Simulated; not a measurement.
# La2Zn8, RPBE: a self-consistent calculation at fixed positions

Program: an electronic-structure code (development build), plane waves with its own PAW datasets. The cell is strained, with displaced atoms. It was generated, and needn't be a real material.

## Input

Lengths are in Å, energies in eV and positions fractional. Keys for the starting density, mixing and convergence are left out.

```yaml
crystal:
  lattice:
    - [3.274385, 5.046171, 0.041118]
    - [3.35992, -5.098759, -0.089468]
    - [0.046688, -0.077525, -6.079668]
  atoms:
    - { symbol: La, position: [0.725638, 0.278234, 0.730025] }
    - { symbol: La, position: [0.256735, 0.728162, 0.261929] }
    - { symbol: Zn, position: [0.155858, 0.847203, 0.739968] }
    - { symbol: Zn, position: [0.843768, 0.14995, 0.23881] }
    - { symbol: Zn, position: [0.398942, 0.614821, 0.753455] }
    - { symbol: Zn, position: [0.609734, 0.386069, 0.247718] }
    - { symbol: Zn, position: [0.219558, 0.209038, 0.003868] }
    - { symbol: Zn, position: [0.786668, 0.786533, 0.50003] }
    - { symbol: Zn, position: [0.780602, 0.799697, 0.983214] }
    - { symbol: Zn, position: [0.205575, 0.204346, 0.491891] }
kpoints:
  mp_grid: { grid: [3, 3, 3], shift: [0.5, 0.5, 0.5] }
magnetization:
  spin_polarized: false
scf:
  occupations: { method: cold, width: 0.0869 }
  lower_state_search: "off"
hamiltonian:
  pseudopotentials: { kind: paw }
  xc: rpbe
basis:
  ecutwfc: 420
```

## Result

- Free energy: -39118.3111 eV per cell, -3911.8311 eV per atom (its zero depends on the PAW datasets)
- Energy extrapolated to zero smearing: -39118.3135 eV per cell
- Valence electrons: 118
- k-points at the start of the run: 14
- Spin: not polarised

Electrons near each atom are the smooth valence density's integral over a sphere (radii in Å: La 1.40, Zn 1.40). The spheres may overlap, only waves up to 11 Å⁻¹ are summed, and the values aren't ionic charges.

| Atom | Electrons |
|---|---|
| La 1 | 8.15 |
| La 2 | 8.13 |
| Zn 3 | 11.46 |
| Zn 4 | 11.45 |
| Zn 5 | 11.30 |
| Zn 6 | 11.28 |
| Zn 7 | 11.23 |
| Zn 8 | 11.29 |
| Zn 9 | 11.24 |
| Zn 10 | 11.27 |

Long-wave Fourier components of the smooth valence density, as its integral over the cell times exp(-iG·r), in electrons:

| h k l | d, Å | Re | Im |
|---|---|---|---|
| 0 0 1 | 6.078 | -1.25 | 0.29 |
| 0 1 0 | 5.593 | 5.31 | 0.19 |
| 1 0 0 | 5.511 | 2.96 | 0.52 |
| 1 -1 0 | 5.071 | 23.8 | -0.66 |
| 0 1 1 | 4.170 | -18.0 | -1.31 |
| 1 0 -1 | 4.086 | -15.8 | 1.52 |
| 1 0 1 | 4.079 | 13.2 | -0.39 |
| 0 1 -1 | 4.062 | 19.0 | -0.85 |
| 1 -1 -1 | 3.943 | -0.88 | 1.18 |
| 1 -1 1 | 3.846 | 2.85 | 2.86 |
| 1 1 0 | 3.317 | 13.4 | -0.41 |
| 0 0 2 | 3.039 | -7.81 | -0.30 |
| 1 -2 0 | 3.032 | 5.96 | 0.59 |
| 2 -1 0 | 2.993 | -0.24 | 0.20 |

This state isn't known to be the ground state.
